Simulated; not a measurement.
# La4C4Si3, a composed functional: a self-consistent calculation at fixed positions

Program: an electronic-structure code (development build), plane waves with its own PAW datasets. The cell is a known structure type with other elements put in, then strained and with its atoms displaced. It was generated, and needn't be a real material.

## Input

Lengths are in Å, energies in eV and positions fractional. Keys for the starting density, mixing and convergence are left out.

```yaml
crystal:
  lattice:
    - [4.022013, 0.036972, -0.005446]
    - [0.020329, 4.041416, 0.016882]
    - [-1.569476, -0.726212, 12.99126]
  atoms:
    - { symbol: La, position: [0.157616, 0.929737, 0.337212] }
    - { symbol: La, position: [0.83911, 0.039576, 0.651317] }
    - { symbol: La, position: [0.625798, 0.450491, 0.122954] }
    - { symbol: La, position: [0.366648, 0.54652, 0.875888] }
    - { symbol: C, position: [0.072119, 0.908734, 0.115227] }
    - { symbol: C, position: [0.891091, 0.015593, 0.873316] }
    - { symbol: C, position: [0.721994, 0.491645, 0.333035] }
    - { symbol: C, position: [0.269617, 0.501559, 0.676762] }
    - { symbol: Si, position: [0.004729, 0.036229, 0.996117] }
    - { symbol: Si, position: [0.702527, 0.494065, 0.444419] }
    - { symbol: Si, position: [0.299064, 0.526019, 0.55104] }
kpoints:
  mp_grid: { grid: [5, 5, 2], shift: [0.5, 0.5, 0.0] }
magnetization:
  spin_polarized: false
scf:
  occupations: { method: fermi_dirac }
  lower_state_search: "off"
hamiltonian:
  pseudopotentials: { kind: paw }
  xc: { exchange: r2scan, correlation: pbe }
basis:
  ecutwfc: 500
```

## Result

- Free energy: -27980.2122 eV per cell, -2543.6557 eV per atom (its zero depends on the PAW datasets)
- Energy extrapolated to zero smearing: -27980.1379 eV per cell
- Valence electrons: 72
- k-points at the start of the run: 26
- Spin: not polarised

Electrons near each atom are the smooth valence density's integral over a sphere (radii in Å: La 1.40, C 1.06, Si 1.40). The spheres may overlap, only waves up to 11 Å⁻¹ are summed, and the values aren't ionic charges.

| Atom | Electrons |
|---|---|
| La 1 | 8.20 |
| La 2 | 8.20 |
| La 3 | 8.24 |
| La 4 | 8.23 |
| C 5 | 3.87 |
| C 6 | 3.90 |
| C 7 | 4.17 |
| C 8 | 3.92 |
| Si 9 | 4.91 |
| Si 10 | 4.70 |
| Si 11 | 4.18 |

Long-wave Fourier components of the smooth valence density, as its integral over the cell times exp(-iG·r), in electrons:

| h k l | d, Å | Re | Im |
|---|---|---|---|
| 0 0 1 | 12.992 | 1.99 | -0.04 |
| 0 0 2 | 6.496 | -2.30 | 0.07 |
| 0 0 3 | 4.331 | 5.72 | 0.21 |
| 0 1 0 | 4.036 | -2.83 | 2.04 |
| 1 0 0 | 3.992 | 3.47 | 0.41 |
| 1 0 -1 | 3.953 | -4.10 | -0.30 |
| 0 1 -1 | 3.911 | -3.36 | -0.73 |
| 0 1 1 | 3.800 | 0.54 | 0.48 |
| 1 0 1 | 3.693 | 0.37 | -0.34 |
| 1 0 -2 | 3.601 | -6.38 | 0.89 |
| 0 1 -2 | 3.509 | 2.66 | -0.23 |
| 0 1 2 | 3.353 | -4.72 | -0.91 |
| 0 0 4 | 3.248 | -20.7 | -1.45 |
| 1 0 2 | 3.231 | 4.01 | 0.12 |

This state isn't known to be the ground state.
